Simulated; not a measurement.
# O4AsLa2, HSE06: a self-consistent calculation at fixed positions

Program: an electronic-structure code (development build), plane waves with its own PAW datasets. The cell is a known structure type with other elements put in, at an estimated volume. It was generated, and needn't be a real material.

## Input

Lengths are in Å, energies in eV and positions fractional. Keys for the starting density, mixing and convergence are left out.

```yaml
crystal:
  lattice:
    - [-2.777829, 2.800611, 0.0]
    - [2.777829, 0.0, 6.819013]
    - [2.777829, 2.800611, 0.0]
  atoms:
    - { symbol: O, position: [0.0, 0.0, 0.5] }
    - { symbol: O, position: [0.5, 0.0, 0.0] }
    - { symbol: O, position: [0.182, 0.364, 0.818] }
    - { symbol: O, position: [0.818, 0.636, 0.182] }
    - { symbol: As, position: [0.0, 0.0, 0.0] }
    - { symbol: La, position: [0.362, 0.724, 0.638] }
    - { symbol: La, position: [0.638, 0.276, 0.362] }
kpoints:
  mp_grid: { grid: [3, 2, 3], shift: [0, 0, 0] }
magnetization:
  spin_polarized: false
scf:
  occupations: { method: fermi_dirac }
hamiltonian:
  pseudopotentials: { kind: paw }
  xc: hse06
basis:
  ecutwfc: 420
```

## Result

The hybrid ran on the mesh above. Its free energy and density were then corrected to a 5×3×5 mesh, by adding the change that a PBE run showed between the two meshes.

- Free energy: -19639.9829 eV per cell, -2805.7118 eV per atom (its zero depends on the PAW datasets)
- Valence electrons: 61
- k-points at the start of the run: 8
- Spin: not polarised

Electrons near each atom are the smooth valence density's integral over a sphere (radii in Å: O 0.95, As 1.40, La 1.40). The spheres may overlap, only waves up to 11 Å⁻¹ are summed, and the values aren't ionic charges.

| Atom | Electrons |
|---|---|
| O 1 | 5.77 |
| O 2 | 5.77 |
| O 3 | 5.59 |
| O 4 | 5.59 |
| As 5 | 14.64 |
| La 6 | 8.07 |
| La 7 | 8.07 |

Long-wave Fourier components of the smooth valence density, as its integral over the cell times exp(-iG·r), in electrons:

| h k l | d, Å | Re | Im |
|---|---|---|---|
| 0 1 0 | 6.819 | 14.6 | 0.00 |
| 0 0 1 | 3.789 | 8.47 | 0.00 |
| 0 1 1 | 3.789 | 8.47 | 0.00 |
| 1 0 0 | 3.789 | 8.47 | 0.00 |
| 1 -1 0 | 3.789 | 8.47 | 0.00 |
| 0 2 0 | 3.409 | 9.89 | 0.00 |
| 0 1 -1 | 2.979 | 7.92 | 0.00 |
| 0 2 1 | 2.979 | 7.92 | 0.00 |
| 1 1 0 | 2.979 | 7.92 | 0.00 |
| 1 -2 0 | 2.979 | 7.92 | 0.00 |
| 1 0 1 | 2.801 | 16.7 | 0.00 |
| 1 -1 -1 | 2.778 | 16.6 | 0.00 |
| 1 1 1 | 2.591 | -5.44 | 0.00 |
| 1 -1 1 | 2.591 | -5.44 | 0.00 |

This state isn't known to be the ground state.
